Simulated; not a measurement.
# H2, a composed functional: a self-consistent calculation at fixed positions

Program: an electronic-structure code (development build), plane waves with its own PAW datasets. The system is an isolated atom, molecule or cluster in a periodic box.

## Input

Lengths are in Å, energies in eV and positions fractional. Keys for the starting density, mixing and convergence are left out.

```yaml
crystal:
  lattice:
    - [11.211009, 0.0, 0.0]
    - [0.0, 11.211009, 0.0]
    - [0.0, 0.0, 11.211009]
  atoms:
    - { symbol: H, position: [0.5, 0.5, 0.459447518], spin: 1.0 }
    - { symbol: H, position: [0.5, 0.5, 0.540552482], spin: 1.0 }
kpoints:
  mp_grid: { grid: [1, 1, 1], shift: [0, 0, 0] }
magnetization:
  spin_polarized: true
scf:
  occupations: { method: fermi_dirac }
hamiltonian:
  pseudopotentials: { kind: paw }
  xc:
    exchange: pbe
    correlation: pbe
    exx: { coeff: 0.39, omega: 0.203 }
basis:
  ecutwfc: 420
```

## Result

- Free energy: -31.4538 eV per cell, -15.7269 eV per atom (its zero depends on the PAW datasets)
- Valence electrons: 2
- k-points at the start of the run: 1
- Spin: collinear, with every site's spin moment under 0.01 μB

Electrons near each atom are the smooth valence density's integral over a sphere (radii in Å: H 0.66). The spheres may overlap, only waves up to 11 Å⁻¹ are summed, and the values aren't ionic charges.

| Atom | Electrons |
|---|---|
| H 1 | 0.65 |
| H 2 | 0.65 |

Long-wave Fourier components of the smooth valence density, as its integral over the cell times exp(-iG·r), in electrons:

| h k l | d, Å | Re | Im |
|---|---|---|---|
| 0 0 1 | 11.211 | -1.89 | 0.00 |
| 0 1 0 | 11.211 | -1.93 | 0.00 |
| 1 0 0 | 11.211 | -1.93 | 0.00 |
| 0 1 1 | 7.927 | 1.82 | 0.00 |
| 0 1 -1 | 7.927 | 1.82 | 0.00 |
| 1 0 1 | 7.927 | 1.82 | 0.00 |
| 1 0 -1 | 7.927 | 1.82 | 0.00 |
| 1 1 0 | 7.927 | 1.86 | 0.00 |
| 1 -1 0 | 7.927 | 1.86 | 0.00 |
| 1 1 1 | 6.473 | -1.76 | 0.00 |
| 1 1 -1 | 6.473 | -1.76 | 0.00 |
| 1 -1 1 | 6.473 | -1.76 | 0.00 |
| 1 -1 -1 | 6.473 | -1.76 | 0.00 |
| 0 0 2 | 5.606 | 1.60 | 0.00 |

This state isn't known to be the ground state.
